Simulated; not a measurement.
# ErLu, PBE: a self-consistent calculation at fixed positions

Program: an electronic-structure code (development build), plane waves with its own PAW datasets. The cell is a known structure type with other elements put in, at an estimated volume. It was generated, and needn't be a real material.

## Input

Lengths are in Å, energies in eV and positions fractional. Keys for the starting density, mixing and convergence are left out.

```yaml
crystal:
  lattice:
    - [3.664888, 0.0, 0.0]
    - [0.0, 3.664888, 0.0]
    - [0.0, 0.0, 3.664888]
  atoms:
    - { symbol: Er, position: [0.5, 0.5, 0.5] }
    - { symbol: Lu, position: [0.0, 0.0, 0.0] }
kpoints:
  mp_grid: { grid: [5, 5, 5], shift: [0.5, 0.5, 0.5] }
magnetization:
  spin_polarized: false
scf:
  occupations: { method: fermi_dirac }
  lower_state_search: "off"
hamiltonian:
  pseudopotentials: { kind: paw }
  xc: pbe
basis:
  ecutwfc: 420
```

## Result

- Free energy: -26818.1392 eV per cell, -13409.0696 eV per atom (its zero depends on the PAW datasets)
- Energy extrapolated to zero smearing: -26817.8986 eV per cell
- Valence electrons: 47
- k-points at the start of the run: 10
- Spin: not polarised

Electrons near each atom are the smooth valence density's integral over a sphere (radii in Å: Er 1.40, Lu 1.40). The spheres may overlap, only waves up to 11 Å⁻¹ are summed, and the values aren't ionic charges.

| Atom | Electrons |
|---|---|
| Er 1 | 20.23 |
| Lu 2 | 23.05 |

Long-wave Fourier components of the smooth valence density, as its integral over the cell times exp(-iG·r), in electrons:

| h k l | d, Å | Re | Im |
|---|---|---|---|
| 0 0 1 | 3.665 | 2.73 | 0.00 |
| 0 1 0 | 3.665 | 2.73 | 0.00 |
| 1 0 0 | 3.665 | 2.73 | 0.00 |
| 0 1 1 | 2.591 | 28.7 | 0.00 |
| 0 1 -1 | 2.591 | 28.7 | 0.00 |
| 1 0 1 | 2.591 | 28.7 | 0.00 |
| 1 0 -1 | 2.591 | 28.7 | 0.00 |
| 1 1 0 | 2.591 | 28.7 | 0.00 |
| 1 -1 0 | 2.591 | 28.7 | 0.00 |
| 1 1 1 | 2.116 | 2.31 | 0.00 |
| 1 1 -1 | 2.116 | 2.31 | 0.00 |
| 1 -1 1 | 2.116 | 2.31 | 0.00 |
| 1 -1 -1 | 2.116 | 2.31 | 0.00 |
| 0 0 2 | 1.832 | 20.8 | 0.00 |

This state isn't known to be the ground state.
